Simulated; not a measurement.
# Zn2Al4O8, a composed functional: a self-consistent calculation at fixed positions

Program: an electronic-structure code (development build), plane waves with its own PAW datasets. The cell is strained, with displaced atoms. It was generated, and needn't be a real material.

## Input

Lengths are in Å, energies in eV and positions fractional. Keys for the starting density, mixing and convergence are left out.

```yaml
crystal:
  lattice:
    - [0.114264, 4.128509, 4.061117]
    - [3.783509, 0.027529, 4.147852]
    - [3.783199, 4.214934, 0.027838]
  atoms:
    - { symbol: Zn, position: [0.129712, 0.124655, 0.117628] }
    - { symbol: Zn, position: [0.87907, 0.870808, 0.871076] }
    - { symbol: Al, position: [0.500137, 0.487725, 0.510799] }
    - { symbol: Al, position: [0.00567, 0.495179, 0.503402] }
    - { symbol: Al, position: [0.473758, 0.505729, 0.994886] }
    - { symbol: Al, position: [0.487685, 0.006278, 0.511962] }
    - { symbol: O, position: [0.245089, 0.280212, 0.251107] }
    - { symbol: O, position: [0.290248, 0.737594, 0.739673] }
    - { symbol: O, position: [0.25014, 0.261356, 0.714182] }
    - { symbol: O, position: [0.737191, 0.293284, 0.735434] }
    - { symbol: O, position: [0.705581, 0.268948, 0.260628] }
    - { symbol: O, position: [0.726111, 0.748454, 0.736112] }
    - { symbol: O, position: [0.266341, 0.710003, 0.26832] }
    - { symbol: O, position: [0.742531, 0.712707, 0.310039] }
kpoints:
  mp_grid: { grid: [4, 4, 4], shift: [0.5, 0.0, 0.5] }
magnetization:
  spin_polarized: false
scf:
  occupations: { method: fermi_dirac }
  lower_state_search: "off"
hamiltonian:
  pseudopotentials: { kind: paw }
  xc:
    exchange: { pbe: { weight: 1.0, kappa: 0.702, mu: 0.204 } }
    correlation: lda
basis:
  ecutwfc: 420
```

## Result

- Free energy: -13483.7371 eV per cell, -963.1241 eV per atom (its zero depends on the PAW datasets)
- Energy extrapolated to zero smearing: -13483.7371 eV per cell
- Valence electrons: 84
- k-points at the start of the run: 32
- Spin: not polarised

Electrons near each atom are the smooth valence density's integral over a sphere (radii in Å: Zn 1.40, Al 1.40, O 0.95). The spheres may overlap, only waves up to 11 Å⁻¹ are summed, and the values aren't ionic charges.

| Atom | Electrons |
|---|---|
| Zn 1 | 12.26 |
| Zn 2 | 12.02 |
| Al 3 | 4.24 |
| Al 4 | 4.50 |
| Al 5 | 4.34 |
| Al 6 | 4.14 |
| O 7 | 5.96 |
| O 8 | 5.99 |
| O 9 | 6.00 |
| O 10 | 5.96 |
| O 11 | 5.92 |
| O 12 | 5.92 |
| O 13 | 5.93 |
| O 14 | 5.92 |

Long-wave Fourier components of the smooth valence density, as the integral over the cell of the density times exp(-iG·r), in electrons:

| h k l | d, Å | Re | Im |
|---|---|---|---|
| 1 1 1 | 4.664 | -6.02 | -0.12 |
| 0 1 0 | 4.613 | 4.59 | 0.11 |
| 0 0 1 | 4.611 | 5.97 | 0.91 |
| 1 0 0 | 4.481 | 6.66 | -0.71 |
| 1 0 1 | 4.156 | -0.12 | -1.81 |
| 1 1 0 | 4.089 | -0.23 | -1.20 |
| 0 1 1 | 3.724 | 0.02 | 0.69 |
| 0 1 -1 | 2.937 | 18.2 | -2.92 |
| 2 1 1 | 2.893 | -17.4 | 1.01 |
| 1 1 2 | 2.815 | -17.4 | -0.01 |
| 1 2 1 | 2.795 | -17.1 | -2.17 |
| 1 -1 0 | 2.734 | 16.9 | 0.14 |
| 1 0 -1 | 2.713 | 16.9 | -1.46 |
| 1 0 2 | 2.500 | -10.6 | 0.27 |

This state isn't known to be the ground state.
